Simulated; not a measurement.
# O6HfNa2H6, PBE: a self-consistent calculation at fixed positions

Program: an electronic-structure code (development build), plane waves with its own PAW datasets. The cell matches entry 1522053 of the Crystallography Open Database, at 1.043 times its volume per atom.

## Input

Lengths are in Å, energies in eV and positions fractional. Keys for the starting density, mixing and convergence are left out.

```yaml
crystal:
  lattice:
    - [3.042644, 1.756672, 4.801506]
    - [-3.042644, 1.756672, 4.801506]
    - [0.0, -3.513344, 4.801506]
  atoms:
    - { symbol: O, position: [0.587, 0.866, 0.29] }
    - { symbol: O, position: [0.29, 0.587, 0.866] }
    - { symbol: O, position: [0.866, 0.29, 0.587] }
    - { symbol: O, position: [0.413, 0.134, 0.71] }
    - { symbol: O, position: [0.71, 0.413, 0.134] }
    - { symbol: O, position: [0.134, 0.71, 0.413] }
    - { symbol: Hf, position: [0.5, 0.5, 0.5] }
    - { symbol: Na, position: [0.8323, 0.8324, 0.8323] }
    - { symbol: Na, position: [0.1677, 0.1676, 0.1677] }
    - { symbol: H, position: [0.64, 0.94, 0.37] }
    - { symbol: H, position: [0.37, 0.64, 0.94] }
    - { symbol: H, position: [0.94, 0.37, 0.64] }
    - { symbol: H, position: [0.36, 0.06, 0.63] }
    - { symbol: H, position: [0.63, 0.36, 0.06] }
    - { symbol: H, position: [0.06, 0.63, 0.36] }
kpoints:
  mp_grid: { grid: [4, 4, 4], shift: [0.0, 0.0, 0.0] }
magnetization:
  spin_polarized: false
scf:
  occupations: { method: fermi_dirac }
  lower_state_search: "off"
hamiltonian:
  pseudopotentials: { kind: paw }
  xc: pbe
basis:
  ecutwfc: 420
```

## Result

- Free energy: -22203.6626 eV per cell, -1480.2442 eV per atom (its zero depends on the PAW datasets)
- Energy extrapolated to zero smearing: -22203.6626 eV per cell
- Valence electrons: 86
- k-points at the start of the run: 36
- Spin: not polarised

Electrons near each atom are the smooth valence density's integral over a sphere (radii in Å: O 0.95, Hf 1.40, Na 1.40, H 0.66). The spheres may overlap, only waves up to 11 Å⁻¹ are summed, and the values aren't ionic charges.

| Atom | Electrons |
|---|---|
| O 1 | 5.84 |
| O 2 | 5.84 |
| O 3 | 5.84 |
| O 4 | 5.84 |
| O 5 | 5.84 |
| O 6 | 5.84 |
| Hf 7 | 24.24 |
| Na 8 | 8.32 |
| Na 9 | 8.32 |
| H 10 | 0.98 |
| H 11 | 0.98 |
| H 12 | 0.98 |
| H 13 | 0.98 |
| H 14 | 0.98 |
| H 15 | 0.98 |

Long-wave Fourier components of the smooth valence density, as its integral over the cell times exp(-iG·r), in electrons:

| h k l | d, Å | Re | Im |
|---|---|---|---|
| 0 0 1 | 4.949 | -19.3 | 0.00 |
| 0 1 0 | 4.949 | -19.3 | 0.00 |
| 1 0 0 | 4.949 | -19.3 | 0.00 |
| 1 1 1 | 4.801 | -34.4 | 0.00 |
| 1 1 0 | 4.253 | 16.0 | 0.00 |
| 0 1 1 | 4.253 | 16.0 | 0.00 |
| 1 0 1 | 4.253 | 16.0 | 0.00 |
| 0 1 -1 | 3.043 | 17.1 | 0.00 |
| 1 0 -1 | 3.043 | 17.1 | 0.00 |
| 1 -1 0 | 3.043 | 17.1 | 0.00 |
| 1 1 2 | 2.973 | 7.78 | 0.00 |
| 1 2 1 | 2.973 | 7.78 | 0.00 |
| 2 1 1 | 2.973 | 7.78 | 0.00 |
| 1 1 -1 | 2.592 | -3.90 | 0.00 |

This state isn't known to be the ground state.
